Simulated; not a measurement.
# Co5Dy, PBE +U: a self-consistent calculation at fixed positions

Program: an electronic-structure code (development build), plane waves with its own PAW datasets. The cell matches entry 1525429 of the Crystallography Open Database, at 1.046 times its volume per atom.

## Input

Lengths are in Å, energies in eV and positions fractional. Keys for the starting density, mixing and convergence are left out.

```yaml
crystal:
  lattice:
    - [4.97153966, 0.0, 0.0]
    - [-2.48576983, 4.30548329, 0.0]
    - [0.0, 0.0, 4.06799253]
  atoms:
    - { symbol: Co, position: [0.5, 0.0, 0.5], spin: 3.0 }
    - { symbol: Co, position: [0.5, 0.5, 0.5], spin: 3.0 }
    - { symbol: Co, position: [0.0, 0.5, 0.5], spin: 3.0 }
    - { symbol: Co, position: [0.3333, 0.6667, 0.0], spin: 3.0 }
    - { symbol: Co, position: [0.6666, 0.3333, 0.0], spin: 3.0 }
    - { symbol: Dy, position: [0.0, 0.0, 0.0], spin: 5.0 }
kpoints:
  mp_grid: { grid: [4, 4, 5], shift: [0.0, 0.0, 0.5] }
magnetization:
  spin_polarized: true
scf:
  occupations: { method: fermi_dirac }
hamiltonian:
  pseudopotentials: { kind: paw }
  xc: pbe
  hubbard:
    projectors: all-electron-ortho-atomic
    sites:
      - { species: Co, l: d, u: 4.51, j: 0.53 }
      - { species: Dy, l: f, u: 5.58, j: 0.52 }
basis:
  ecutwfc: 420
```

## Result

- Free energy: -36225.7258 eV per cell, -6037.6210 eV per atom (its zero depends on the PAW datasets)
- Energy extrapolated to zero smearing: -36225.6719 eV per cell
- Valence electrons: 105
- k-points at the start of the run: 42 (the crystal's symmetry wasn't imposed)
- Spin: collinear
- Total spin moment of the cell: about 13.6 μB

Electrons near each atom are the smooth valence density's integral over a sphere (radii in Å: Co 1.39, Dy 1.40). The spheres may overlap, only waves up to 11 Å⁻¹ are summed, and the values aren't ionic charges. The spin moments are the program's own, from other spheres that don't overlap.

| Atom | Electrons | Spin moment, μB |
|---|---|---|
| Co 1 | 16.86 | 1.80 |
| Co 2 | 16.85 | 1.80 |
| Co 3 | 16.86 | 1.82 |
| Co 4 | 16.74 | 1.79 |
| Co 5 | 16.74 | 1.79 |
| Dy 6 | 17.76 | 4.80 |

Long-wave Fourier components of the smooth valence density, as its integral over the cell times exp(-iG·r), in electrons:

| h k l | d, Å | Re | Im |
|---|---|---|---|
| 0 1 0 | 4.306 | -13.6 | 0.00 |
| 1 0 0 | 4.306 | -13.7 | 0.00 |
| 1 -1 0 | 4.306 | -13.7 | 0.00 |
| 0 0 1 | 4.068 | 0.77 | 0.00 |
| 0 1 1 | 2.957 | 12.4 | 0.00 |
| 0 1 -1 | 2.957 | 12.4 | 0.00 |
| 1 0 1 | 2.957 | 12.3 | 0.00 |
| 1 0 -1 | 2.957 | 12.3 | 0.00 |
| 1 -1 1 | 2.957 | 12.3 | 0.00 |
| 1 -1 -1 | 2.957 | 12.4 | 0.00 |
| 1 1 0 | 2.486 | 22.0 | 0.01 |
| 1 -2 0 | 2.486 | 22.0 | 0.01 |
| 2 -1 0 | 2.486 | 21.9 | 0.01 |
| 0 2 0 | 2.153 | 29.6 | 0.00 |

A later search on this cell and these settings reached a lower state, so the state above isn't the ground state. An open f shell has many self-consistent states, and a run often ends in a higher one.
